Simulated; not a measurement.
# SLi2, PBE: a self-consistent calculation at fixed positions

Program: an electronic-structure code (development build), plane waves with its own PAW datasets. The cell is a known structure type with other elements put in, then strained and with its atoms displaced. It was generated, and needn't be a real material.

## Input

Lengths are in Å, energies in eV and positions fractional. Keys for the starting density, mixing and convergence are left out.

```yaml
crystal:
  lattice:
    - [0.03335, 2.855907, 3.030649]
    - [2.950238, -0.017878, 3.081876]
    - [3.002186, 2.959083, -0.069826]
  atoms:
    - { symbol: S, position: [0.99232, 0.975535, 0.037499] }
    - { symbol: Li, position: [0.231828, 0.324744, 0.236937] }
    - { symbol: Li, position: [0.738764, 0.739506, 0.782988] }
kpoints:
  mp_grid: { grid: [5, 5, 5], shift: [0.0, 0.5, 0.0] }
magnetization:
  spin_polarized: false
scf:
  occupations: { method: fermi_dirac }
  lower_state_search: "off"
hamiltonian:
  pseudopotentials: { kind: paw }
  xc: pbe
basis:
  ecutwfc: 420
```

## Result

- Free energy: -1315.2479 eV per cell, -438.4160 eV per atom (its zero depends on the PAW datasets)
- Energy extrapolated to zero smearing: -1315.2479 eV per cell
- Valence electrons: 12
- k-points at the start of the run: 63
- Spin: not polarised

Electrons near each atom are the smooth valence density's integral over a sphere (radii in Å: S 1.32, Li 1.40). The spheres may overlap, only waves up to 11 Å⁻¹ are summed, and the values aren't ionic charges.

| Atom | Electrons |
|---|---|
| S 1 | 5.35 |
| Li 2 | 2.78 |
| Li 3 | 2.67 |

Long-wave Fourier components of the smooth valence density, as its integral over the cell times exp(-iG·r), in electrons:

| h k l | d, Å | Re | Im |
|---|---|---|---|
| 0 0 1 | 3.535 | 3.96 | -0.86 |
| 0 1 0 | 3.452 | 2.30 | 0.77 |
| 1 1 1 | 3.429 | 3.72 | -0.17 |
| 1 0 0 | 3.374 | 3.32 | 0.16 |
| 1 1 0 | 3.089 | -0.81 | 0.99 |
| 0 1 1 | 2.959 | -0.90 | 0.75 |
| 1 0 1 | 2.914 | -1.09 | -0.59 |
| 0 1 -1 | 2.163 | 3.79 | 0.01 |
| 1 0 -1 | 2.142 | 4.04 | 0.76 |
| 1 2 1 | 2.131 | 3.65 | -0.93 |
| 1 1 2 | 2.107 | 3.94 | -0.97 |
| 2 1 1 | 2.078 | 3.94 | -0.23 |
| 1 -1 0 | 2.047 | 3.57 | 0.74 |
| 1 1 -1 | 1.875 | -0.68 | 0.28 |

This state isn't known to be the ground state.
